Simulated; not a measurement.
# La2Co2PbC, r2SCAN with spin-orbit coupling: a self-consistent calculation at fixed positions

Program: an electronic-structure code (development build), plane waves with its own PAW datasets. The cell is a crystal's, with a point defect. It was generated, and needn't be a real material.

## Input

Lengths are in Å, energies in eV and positions fractional. Keys for the starting density, mixing and convergence are left out.

```yaml
crystal:
  lattice:
    - [-2.093742, 3.279366, 4.625249]
    - [4.378454, 0.071067, 0.040008]
    - [2.19927, 3.338289, -4.616805]
  atoms:
    - { symbol: La, position: [0.218103, 0.686617, 0.843944] }
    - { symbol: La, position: [0.806823, 0.242344, 0.205764] }
    - { symbol: Co, position: [0.266273, 0.004492, 0.289689], spin: 3, spin_axis: [0.36012, 0.54663, -0.75598] }
    - { symbol: Co, position: [0.71432, 0.059754, 0.680185], spin: -3, spin_axis: [0.36012, 0.54663, -0.75598] }
    - { symbol: Pb, position: [0.483155, 0.447904, 0.538131] }
    - { symbol: C, position: [0.017116, 0.017085, 0.033027] }
kpoints:
  mp_grid: { grid: [4, 5, 4], shift: [0.5, 0.0, 0.5] }
magnetization:
  noncollinear: true
  spin_orbit: true
scf:
  occupations: { method: fermi_dirac }
hamiltonian:
  pseudopotentials: { kind: paw_fr }
  xc: r2scan
total_charge: 1
basis:
  ecutwfc: 500
```

## Result

- Free energy: -34912.6199 eV per cell, -5818.7700 eV per atom (its zero depends on the PAW datasets)
- Energy extrapolated to zero smearing: -34912.5659 eV per cell
- Valence electrons: 73
- k-points at the start of the run: 80
- Spin: spinor wavefunctions
- Total spin moment of the cell: about (0.0, 0.0, 0.0) μB

Electrons near each atom are the smooth valence density's integral over a sphere (radii in Å: La 1.40, Co 1.39, Pb 1.40, C 1.06). The spheres may overlap, only waves up to 11 Å⁻¹ are summed, and the values aren't ionic charges. The spin moments are the program's own, under a smooth weight round each atom that overlaps its neighbours', so an atom can show some of a neighbour's spin and they needn't add up to the total.

| Atom | Electrons | Spin moment (x, y, z), μB |
|---|---|---|
| La 1 | 8.04 | 0.01, 0.02, -0.02 |
| La 2 | 8.10 | 0.02, 0.02, -0.03 |
| Co 3 | 17.11 | 0.44, 0.66, -0.92 |
| Co 4 | 16.63 | -0.54, -0.83, 1.14 |
| Pb 5 | 12.34 | -0.01, -0.01, 0.01 |
| C 6 | 3.84 | 0.06, 0.09, -0.12 |

Long-wave Fourier components of the smooth valence density, as its integral over the cell times exp(-iG·r), in electrons:

| h k l | d, Å | Re | Im |
|---|---|---|---|
| 1 0 0 | 5.392 | -8.56 | -2.23 |
| 0 0 1 | 5.381 | -11.6 | -0.04 |
| 1 0 -1 | 4.640 | 32.2 | 2.12 |
| 0 1 0 | 3.986 | 19.3 | -9.59 |
| 1 -1 -1 | 3.931 | 15.4 | 6.03 |
| 0 1 1 | 3.705 | -3.12 | -0.38 |
| 1 -1 0 | 3.597 | -7.05 | -1.26 |
| 1 0 1 | 3.308 | -3.09 | -7.77 |
| 1 1 0 | 2.919 | 15.9 | 3.51 |
| 1 -1 -2 | 2.872 | 4.69 | 2.21 |
| 0 1 -1 | 2.862 | 2.27 | 9.77 |
| 2 -1 -1 | 2.824 | 10.2 | -0.75 |
| 2 0 -1 | 2.805 | -9.54 | -2.98 |
| 1 0 -2 | 2.800 | -21.8 | -3.06 |

This state isn't known to be the ground state.
